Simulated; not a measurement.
# Nd4O4Cl4, PBE: a self-consistent calculation at fixed positions

Program: an electronic-structure code (development build), plane waves with its own PAW datasets. The cell is strained, with displaced atoms. It was generated, and needn't be a real material.

## Input

Lengths are in Å, energies in eV and positions fractional. Keys for the starting density, mixing and convergence are left out.

```yaml
crystal:
  lattice:
    - [7.915688, -0.126194, -0.1574]
    - [-0.063097, 4.085718, -0.01844]
    - [-0.132838, -0.031125, 6.645695]
  atoms:
    - { symbol: Nd, position: [0.017212, 0.472871, 0.16894] }
    - { symbol: Nd, position: [0.494428, 0.518858, 0.159225] }
    - { symbol: Nd, position: [0.248076, 0.003744, 0.813767] }
    - { symbol: Nd, position: [0.743611, 0.988446, 0.817159] }
    - { symbol: O, position: [0.000939, 0.029211, 0.999774] }
    - { symbol: O, position: [0.496878, 0.039055, 0.986697] }
    - { symbol: O, position: [0.241155, 0.487939, 0.981879] }
    - { symbol: O, position: [0.738337, 0.516695, 0.996869] }
    - { symbol: Cl, position: [0.024748, 0.524835, 0.652668] }
    - { symbol: Cl, position: [0.509967, 0.485811, 0.640842] }
    - { symbol: Cl, position: [0.260305, 0.97177, 0.349454] }
    - { symbol: Cl, position: [0.742684, 0.950733, 0.372594] }
kpoints:
  mp_grid: { grid: [3, 5, 3], shift: [0.5, 0.0, 0.0] }
magnetization:
  spin_polarized: false
scf:
  occupations: { method: fermi_dirac }
  lower_state_search: "off"
hamiltonian:
  pseudopotentials: { kind: paw }
  xc: pbe
basis:
  ecutwfc: 420
```

## Result

- Free energy: -35930.1395 eV per cell, -2994.1783 eV per atom (its zero depends on the PAW datasets)
- Energy extrapolated to zero smearing: -35928.9592 eV per cell
- Valence electrons: 108
- k-points at the start of the run: 23
- Spin: not polarised

Electrons near each atom are the smooth valence density's integral over a sphere (radii in Å: Nd 1.40, O 0.95, Cl 1.28). The spheres may overlap, only waves up to 11 Å⁻¹ are summed, and the values aren't ionic charges.

| Atom | Electrons |
|---|---|
| Nd 1 | 11.66 |
| Nd 2 | 11.63 |
| Nd 3 | 11.64 |
| Nd 4 | 11.58 |
| O 5 | 5.72 |
| O 6 | 5.73 |
| O 7 | 5.75 |
| O 8 | 5.69 |
| Cl 9 | 6.28 |
| Cl 10 | 6.27 |
| Cl 11 | 6.27 |
| Cl 12 | 6.25 |

Long-wave Fourier components of the smooth valence density, as its integral over the cell times exp(-iG·r), in electrons:

| h k l | d, Å | Re | Im |
|---|---|---|---|
| 1 0 0 | 7.908 | -1.29 | -2.46 |
| 0 0 1 | 6.641 | 28.9 | 3.02 |
| 1 0 -1 | 5.189 | 0.70 | -0.74 |
| 1 0 1 | 4.988 | -0.69 | -1.30 |
| 0 1 0 | 4.084 | -0.27 | 0.62 |
| 2 0 0 | 3.954 | -0.33 | -5.26 |
| 1 -1 0 | 3.676 | 1.92 | 2.44 |
| 1 1 0 | 3.583 | -2.60 | 0.16 |
| 0 1 -1 | 3.495 | -2.79 | -17.6 |
| 0 1 1 | 3.463 | -1.30 | 10.5 |
| 2 0 -1 | 3.459 | 0.71 | 13.5 |
| 2 0 1 | 3.339 | 3.51 | -14.8 |
| 0 0 2 | 3.321 | -1.36 | 0.02 |
| 1 -1 -1 | 3.230 | -1.12 | 1.34 |

This state isn't known to be the ground state.
